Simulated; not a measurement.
# Sc5B10Co15, a composed functional: a self-consistent calculation at fixed positions

Program: an electronic-structure code (development build), plane waves with its own PAW datasets. The cell is a slab in vacuum. It was generated, and needn't be a real material.

## Input

Lengths are in Å, energies in eV and positions fractional. Keys for the starting density, mixing and convergence are left out.

```yaml
crystal:
  lattice:
    - [3.053505, 0.0, 0.0]
    - [-0.023063, -4.885271, 0.0]
    - [0.0, 0.0, 37.29684457]
  atoms:
    - { symbol: Sc, position: [0.008021, 0.082148, 0.22800117] }
    - { symbol: Sc, position: [0.010348, 0.570774, 0.34390116] }
    - { symbol: Sc, position: [0.004433, 0.064083, 0.4626387] }
    - { symbol: Sc, position: [0.990759, 0.55901, 0.578418] }
    - { symbol: Sc, position: [0.002221, 0.060689, 0.69278809] }
    - { symbol: B, position: [0.992053, 0.082258, 0.30588779] }
    - { symbol: B, position: [0.009048, 0.568847, 0.4220665] }
    - { symbol: B, position: [0.003226, 0.073807, 0.53799428] }
    - { symbol: B, position: [0.003963, 0.555404, 0.65507513] }
    - { symbol: B, position: [0.987537, 0.050393, 0.77209868] }
    - { symbol: B, position: [0.010261, 0.575137, 0.26687502] }
    - { symbol: B, position: [0.992244, 0.073147, 0.38358946] }
    - { symbol: B, position: [0.995526, 0.564806, 0.49916558] }
    - { symbol: B, position: [0.000928, 0.060283, 0.61686379] }
    - { symbol: B, position: [0.989087, 0.548716, 0.73247725] }
    - { symbol: Co, position: [0.491722, 0.588103, 0.22790132] }
    - { symbol: Co, position: [0.489632, 0.07925, 0.34469564] }
    - { symbol: Co, position: [0.488774, 0.576403, 0.46031084] }
    - { symbol: Co, position: [0.498429, 0.060985, 0.57731095] }
    - { symbol: Co, position: [0.485204, 0.539788, 0.69316318] }
    - { symbol: Co, position: [0.499268, 0.833307, 0.28624899] }
    - { symbol: Co, position: [0.504085, 0.320115, 0.40269513] }
    - { symbol: Co, position: [0.495723, 0.814325, 0.51849788] }
    - { symbol: Co, position: [0.501537, 0.31213, 0.6358479] }
    - { symbol: Co, position: [0.500067, 0.793127, 0.75156556] }
    - { symbol: Co, position: [0.489252, 0.325214, 0.28625941] }
    - { symbol: Co, position: [0.500921, 0.82537, 0.40268384] }
    - { symbol: Co, position: [0.493597, 0.311279, 0.51848398] }
    - { symbol: Co, position: [0.487316, 0.807279, 0.63567251] }
    - { symbol: Co, position: [0.487478, 0.299247, 0.75211518] }
kpoints:
  mp_grid: { grid: [6, 4, 1], shift: [0.0, 0.5, 0.0] }
magnetization:
  spin_polarized: false
scf:
  occupations: { method: fermi_dirac, width: 0.0268 }
  lower_state_search: "off"
hamiltonian:
  pseudopotentials: { kind: paw }
  xc: { exchange: r2scan, correlation: pbe }
efield:
  axis: 3
  dipole_correction: true
  amplitude: -0.168
basis:
  ecutwfc: 500
```

## Result

- Free energy: -89237.3577 eV per cell, -2974.5786 eV per atom (its zero depends on the PAW datasets)
- Energy extrapolated to zero smearing: -89237.3347 eV per cell
- Valence electrons: 340
- k-points at the start of the run: 12
- Spin: not polarised

Electrons near each atom are the smooth valence density's integral over a sphere (radii in Å: Sc 1.40, B 1.15, Co 1.39). The spheres may overlap, only waves up to 11 Å⁻¹ are summed, and the values aren't ionic charges.

| Atom | Electrons |
|---|---|
| Sc 1 | 9.36 |
| Sc 2 | 9.42 |
| Sc 3 | 9.44 |
| Sc 4 | 9.41 |
| Sc 5 | 9.43 |
| B 6 | 3.04 |
| B 7 | 3.00 |
| B 8 | 3.00 |
| B 9 | 3.05 |
| B 10 | 2.58 |
| B 11 | 2.99 |
| B 12 | 3.02 |
| B 13 | 3.00 |
| B 14 | 3.00 |
| B 15 | 2.98 |
| Co 16 | 16.72 |
| Co 17 | 17.34 |
| Co 18 | 17.35 |
| Co 19 | 17.27 |
| Co 20 | 17.35 |
| Co 21 | 17.36 |
| Co 22 | 17.41 |
| Co 23 | 17.37 |
| Co 24 | 17.46 |
| Co 25 | 17.13 |
| Co 26 | 17.42 |
| Co 27 | 17.38 |
| Co 28 | 17.43 |
| Co 29 | 17.39 |
| Co 30 | 17.16 |

Long-wave Fourier components of the smooth valence density, as its integral over the cell times exp(-iG·r), in electrons:

| h k l | d, Å | Re | Im |
|---|---|---|---|
| 0 0 1 | 37.297 | -180 | -5.45 |
| 0 0 2 | 18.648 | -46.2 | -2.81 |
| 0 0 3 | 12.432 | 45.6 | 3.67 |
| 0 0 4 | 9.324 | 41.3 | 4.91 |
| 0 0 5 | 7.459 | -11.8 | -2.64 |
| 0 0 6 | 6.216 | -33.8 | -1.00 |
| 0 0 7 | 5.328 | -9.58 | 0.34 |
| 0 1 0 | 4.885 | -5.84 | 1.14 |
| 0 1 1 | 4.844 | -0.46 | -1.46 |
| 0 1 -1 | 4.844 | -3.65 | 4.67 |
| 0 1 2 | 4.726 | 9.64 | 4.19 |
| 0 1 -2 | 4.726 | 5.93 | -6.59 |
| 0 0 8 | 4.662 | 40.0 | -20.1 |
| 0 1 3 | 4.547 | 7.50 | 2.18 |

This state isn't known to be the ground state.
